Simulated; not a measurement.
# C2Rb2Pt, PBE: a self-consistent calculation at fixed positions

Program: an electronic-structure code (development build), plane waves with its own PAW datasets. The cell is disordered. It was generated, and needn't be a real material.

## Input

Lengths are in Å, energies in eV and positions fractional. Keys for the starting density, mixing and convergence are left out.

```yaml
crystal:
  lattice:
    - [4.347321, 0.009331, 2.032893]
    - [-0.742442, 5.447274, -0.207414]
    - [-0.128345, -1.313973, 5.895351]
  atoms:
    - { symbol: C, position: [0.479536, 0.609521, 0.109582] }
    - { symbol: C, position: [0.473876, 0.960828, 0.322858] }
    - { symbol: Rb, position: [0.398726, 0.009732, 0.879494] }
    - { symbol: Rb, position: [0.784947, 0.452551, 0.380947] }
    - { symbol: Pt, position: [0.071634, 0.442616, 0.788712] }
kpoints:
  mp_grid: { grid: [4, 4, 4], shift: [0.0, 0.0, 0.5] }
magnetization:
  spin_polarized: false
scf:
  occupations: { method: fermi_dirac }
  lower_state_search: "off"
hamiltonian:
  pseudopotentials: { kind: paw }
  xc: pbe
basis:
  ecutwfc: 420
```

## Result

- Free energy: -19549.3017 eV per cell, -3909.8603 eV per atom (its zero depends on the PAW datasets)
- Energy extrapolated to zero smearing: -19549.2219 eV per cell
- Valence electrons: 44
- k-points at the start of the run: 32
- Spin: not polarised

Electrons near each atom are the smooth valence density's integral over a sphere (radii in Å: C 1.06, Rb 1.40, Pt 1.40). The spheres may overlap, only waves up to 11 Å⁻¹ are summed, and the values aren't ionic charges.

| Atom | Electrons |
|---|---|
| C 1 | 3.08 |
| C 2 | 3.09 |
| Rb 3 | 7.49 |
| Rb 4 | 7.50 |
| Pt 5 | 16.68 |

Long-wave Fourier components of the smooth valence density, as its integral over the cell times exp(-iG·r), in electrons:

| h k l | d, Å | Re | Im |
|---|---|---|---|
| 0 0 1 | 5.424 | 4.80 | 9.76 |
| 0 1 0 | 5.323 | -13.4 | -4.82 |
| 1 0 0 | 4.407 | 3.10 | -4.84 |
| 1 0 1 | 4.299 | 9.22 | 4.45 |
| 0 1 -1 | 4.287 | -3.64 | 6.94 |
| 1 -1 1 | 3.757 | -8.92 | -3.79 |
| 1 -1 0 | 3.469 | -15.6 | 3.55 |
| 0 1 1 | 3.447 | 6.57 | -4.76 |
| 1 1 0 | 3.325 | -15.6 | -8.44 |
| 1 1 1 | 3.044 | -6.83 | -11.5 |
| 1 0 -1 | 2.926 | -9.74 | -15.6 |
| 1 0 2 | 2.832 | -6.89 | 6.70 |
| 1 -1 2 | 2.811 | 10.9 | -17.7 |
| 0 0 2 | 2.712 | -8.96 | 11.5 |

This state isn't known to be the ground state.
